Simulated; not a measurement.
# N6La3V2, PBE: a self-consistent calculation at fixed positions

Program: an electronic-structure code (development build), plane waves with its own PAW datasets. The cell is strained, with displaced atoms. It was generated, and needn't be a real material.

## Input

Lengths are in Å, energies in eV and positions fractional. Keys for the starting density, mixing and convergence are left out.

```yaml
crystal:
  lattice:
    - [-0.00133, 3.793274, -0.000943]
    - [3.790543, -0.00133, -0.00056]
    - [1.896057, 1.898412, -9.816373]
  atoms:
    - { symbol: "N", position: [0.891865, 0.40473, 0.175623] }
    - { symbol: "N", position: [0.431517, 0.897355, 0.189021] }
    - { symbol: "N", position: [0.090185, 0.577596, 0.832268] }
    - { symbol: "N", position: [0.569964, 0.053423, 0.833382] }
    - { symbol: La, position: [0.016923, 0.991523, 0.016835] }
    - { symbol: V, position: [0.412448, 0.401039, 0.202615] }
    - { symbol: V, position: [0.59984, 0.603993, 0.812077] }
    - { symbol: "N", position: [0.32085, 0.327728, 0.381255] }
    - { symbol: "N", position: [0.676971, 0.67553, 0.619859] }
    - { symbol: La, position: [0.810345, 0.83065, 0.342041] }
    - { symbol: La, position: [0.176995, 0.179226, 0.643168] }
kpoints:
  mp_grid: { grid: [5, 5, 2], shift: [0.5, 0.0, 0.0] }
magnetization:
  spin_polarized: false
scf:
  occupations: { method: fermi_dirac }
  lower_state_search: "off"
hamiltonian:
  pseudopotentials: { kind: paw }
  xc: pbe
basis:
  ecutwfc: 420
```

## Result

- Free energy: -26891.5644 eV per cell, -2444.6877 eV per atom (its zero depends on the PAW datasets)
- Energy extrapolated to zero smearing: -26891.5247 eV per cell
- Valence electrons: 89
- k-points at the start of the run: 26
- Spin: not polarised

Electrons near each atom are the smooth valence density's integral over a sphere (radii in Å: N 1.02, La 1.40, V 1.40). The spheres may overlap, only waves up to 11 Å⁻¹ are summed, and the values aren't ionic charges.

| Atom | Electrons |
|---|---|
| N 1 | 5.12 |
| N 2 | 5.12 |
| N 3 | 4.98 |
| N 4 | 5.02 |
| La 5 | 8.45 |
| V 6 | 14.19 |
| V 7 | 13.81 |
| N 8 | 4.94 |
| N 9 | 4.82 |
| La 10 | 8.50 |
| La 11 | 8.31 |

Long-wave Fourier components of the smooth valence density, as its integral over the cell times exp(-iG·r), in electrons:

| h k l | d, Å | Re | Im |
|---|---|---|---|
| 0 0 1 | 9.816 | 8.34 | -2.34 |
| 0 0 2 | 4.908 | -23.7 | 0.57 |
| 1 0 1 | 3.725 | -5.43 | 1.28 |
| 1 0 0 | 3.724 | -9.91 | 0.61 |
| 0 1 1 | 3.722 | -7.64 | 1.10 |
| 0 1 0 | 3.722 | -8.08 | 1.18 |
| 1 0 2 | 3.283 | 8.71 | -3.59 |
| 1 0 -1 | 3.281 | 5.65 | 0.03 |
| 0 1 2 | 3.280 | 5.02 | -1.88 |
| 0 1 -1 | 3.280 | 7.65 | 1.52 |
| 0 0 3 | 3.272 | -11.4 | 3.94 |
| 1 0 3 | 2.729 | 17.0 | -4.56 |
| 0 1 3 | 2.727 | 16.6 | -2.39 |
| 1 0 -2 | 2.727 | 17.5 | 0.96 |

This state isn't known to be the ground state.
